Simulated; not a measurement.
# YbAg4In8, PBE: a self-consistent calculation at fixed positions

Program: an electronic-structure code (development build), plane waves with its own PAW datasets. The cell is a known structure type with other elements put in, then strained and with its atoms displaced. It was generated, and needn't be a real material.

## Input

Lengths are in Å, energies in eV and positions fractional. Keys for the starting density, mixing and convergence are left out.

```yaml
crystal:
  lattice:
    - [-0.079367, 0.053606, 5.630104]
    - [4.880646, -4.713097, 2.701792]
    - [4.971574, 4.724658, -2.836994]
  atoms:
    - { symbol: Yb, position: [0.972037, 0.009706, 0.00429] }
    - { symbol: Ag, position: [0.498671, 0.998821, 0.498484] }
    - { symbol: Ag, position: [0.485282, 0.502628, 0.988973] }
    - { symbol: Ag, position: [0.005151, 0.998834, 0.50074] }
    - { symbol: Ag, position: [0.004556, 0.493349, 0.996011] }
    - { symbol: In, position: [0.997621, 0.339278, 0.352056] }
    - { symbol: In, position: [0.362833, 0.658628, 0.361277] }
    - { symbol: In, position: [0.992603, 0.650998, 0.647679] }
    - { symbol: In, position: [0.652779, 0.352133, 0.657992] }
    - { symbol: In, position: [0.48571, 0.788017, 0.777583] }
    - { symbol: In, position: [0.29088, 0.214178, 0.781972] }
    - { symbol: In, position: [0.512685, 0.198455, 0.223189] }
    - { symbol: In, position: [0.712219, 0.776629, 0.207472] }
kpoints:
  mp_grid: { grid: [4, 3, 3], shift: [0.5, 0.0, 0.5] }
magnetization:
  spin_polarized: false
scf:
  occupations: { method: fermi_dirac }
  lower_state_search: "off"
hamiltonian:
  pseudopotentials: { kind: paw }
  xc: pbe
basis:
  ecutwfc: 420
```

## Result

- Free energy: -88939.6769 eV per cell, -6841.5136 eV per atom (its zero depends on the PAW datasets)
- Energy extrapolated to zero smearing: -88939.5914 eV per cell
- Valence electrons: 204
- k-points at the start of the run: 18
- Spin: not polarised

Electrons near each atom are the smooth valence density's integral over a sphere (radii in Å: Yb 1.40, Ag 1.40, In 1.40). The spheres may overlap, only waves up to 11 Å⁻¹ are summed, and the values aren't ionic charges.

| Atom | Electrons |
|---|---|
| Yb 1 | 22.00 |
| Ag 2 | 18.28 |
| Ag 3 | 18.23 |
| Ag 4 | 18.27 |
| Ag 5 | 18.19 |
| In 6 | 11.54 |
| In 7 | 11.54 |
| In 8 | 11.54 |
| In 9 | 11.55 |
| In 10 | 11.66 |
| In 11 | 11.62 |
| In 12 | 11.63 |
| In 13 | 11.59 |

Long-wave Fourier components of the smooth valence density, as its integral over the cell times exp(-iG·r), in electrons:

| h k l | d, Å | Re | Im |
|---|---|---|---|
| 0 0 1 | 6.843 | 3.68 | 1.94 |
| 0 1 0 | 6.824 | 6.82 | -1.08 |
| 1 0 -1 | 4.946 | 2.60 | 4.02 |
| 0 1 1 | 4.925 | -28.4 | -5.66 |
| 1 0 0 | 4.882 | 2.42 | 2.15 |
| 1 1 0 | 4.829 | 4.27 | -0.31 |
| 1 1 -1 | 4.800 | 4.88 | 4.10 |
| 0 1 -1 | 4.745 | -28.0 | 1.67 |
| 1 -1 -1 | 3.507 | 12.4 | 6.23 |
| 1 0 -2 | 3.482 | 14.1 | 3.03 |
| 1 -1 0 | 3.451 | 12.0 | 5.81 |
| 1 1 1 | 3.428 | 12.4 | 5.45 |
| 0 0 2 | 3.422 | 32.1 | 1.44 |
| 1 0 1 | 3.415 | 16.2 | 1.63 |

This state isn't known to be the ground state.
